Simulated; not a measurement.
# Ru2Si2Ce, r2SCAN: a self-consistent calculation at fixed positions

Program: an electronic-structure code (development build), plane waves with its own PAW datasets. The cell is a slab in vacuum. It was generated, and needn't be a real material.

## Input

Lengths are in Å, energies in eV and positions fractional. Keys for the starting density, mixing and convergence are left out.

```yaml
crystal:
  lattice:
    - [4.164488, 0.0, 0.0]
    - [-0.047873, 4.208247, 0.0]
    - [0.0, 0.0, 20.79416942]
  atoms:
    - { symbol: Ru, position: [0.957738, 0.390844, 0.45649973] }
    - { symbol: Ru, position: [0.460989, 0.91978, 0.45864825] }
    - { symbol: Si, position: [0.4692, 0.507859, 0.40876843] }
    - { symbol: Si, position: [0.965762, 0.929387, 0.51819515] }
    - { symbol: Ce, position: [0.449282, 0.352218, 0.59123157] }
kpoints:
  mp_grid: { grid: [4, 4, 1], shift: [0.5, 0.0, 0.0] }
magnetization:
  spin_polarized: false
scf:
  occupations: { method: fermi_dirac }
  lower_state_search: standard
hamiltonian:
  pseudopotentials: { kind: paw }
  xc: r2scan
efield:
  axis: 3
  dipole_correction: true
  amplitude: -0.003
basis:
  ecutwfc: 500
```

## Result

- Free energy: -19648.0592 eV per cell, -3929.6118 eV per atom (its zero depends on the PAW datasets)
- Energy extrapolated to zero smearing: -19647.8634 eV per cell
- Valence electrons: 52
- k-points at the start of the run: 8
- Spin: not polarised

Electrons near each atom are the smooth valence density's integral over a sphere (radii in Å: Ru 1.40, Si 1.40, Ce 1.40). The spheres may overlap, only waves up to 11 Å⁻¹ are summed, and the values aren't ionic charges.

| Atom | Electrons |
|---|---|
| Ru 1 | 15.31 |
| Ru 2 | 15.49 |
| Si 3 | 4.14 |
| Si 4 | 3.68 |
| Ce 5 | 9.20 |

Long-wave Fourier components of the smooth valence density, as its integral over the cell times exp(-iG·r), in electrons:

| h k l | d, Å | Re | Im |
|---|---|---|---|
| 0 0 1 | 20.794 | -47.5 | -3.71 |
| 0 0 2 | 10.397 | 35.9 | 8.14 |
| 0 0 3 | 6.931 | -21.4 | -13.1 |
| 0 0 4 | 5.199 | 8.25 | 17.8 |
| 0 1 0 | 4.208 | -2.88 | -6.26 |
| 1 0 0 | 4.164 | -6.36 | -1.81 |
| 0 0 5 | 4.159 | 1.14 | -21.1 |
| 0 1 1 | 4.125 | 4.23 | 4.22 |
| 0 1 -1 | 4.125 | -0.34 | 6.37 |
| 1 0 1 | 4.083 | 6.03 | -0.81 |
| 1 0 -1 | 4.083 | 4.10 | 3.68 |
| 0 1 2 | 3.901 | -3.15 | -0.99 |
| 0 1 -2 | 3.901 | 3.92 | -4.57 |
| 1 0 2 | 3.866 | -3.38 | 3.16 |

This state isn't known to be the ground state.
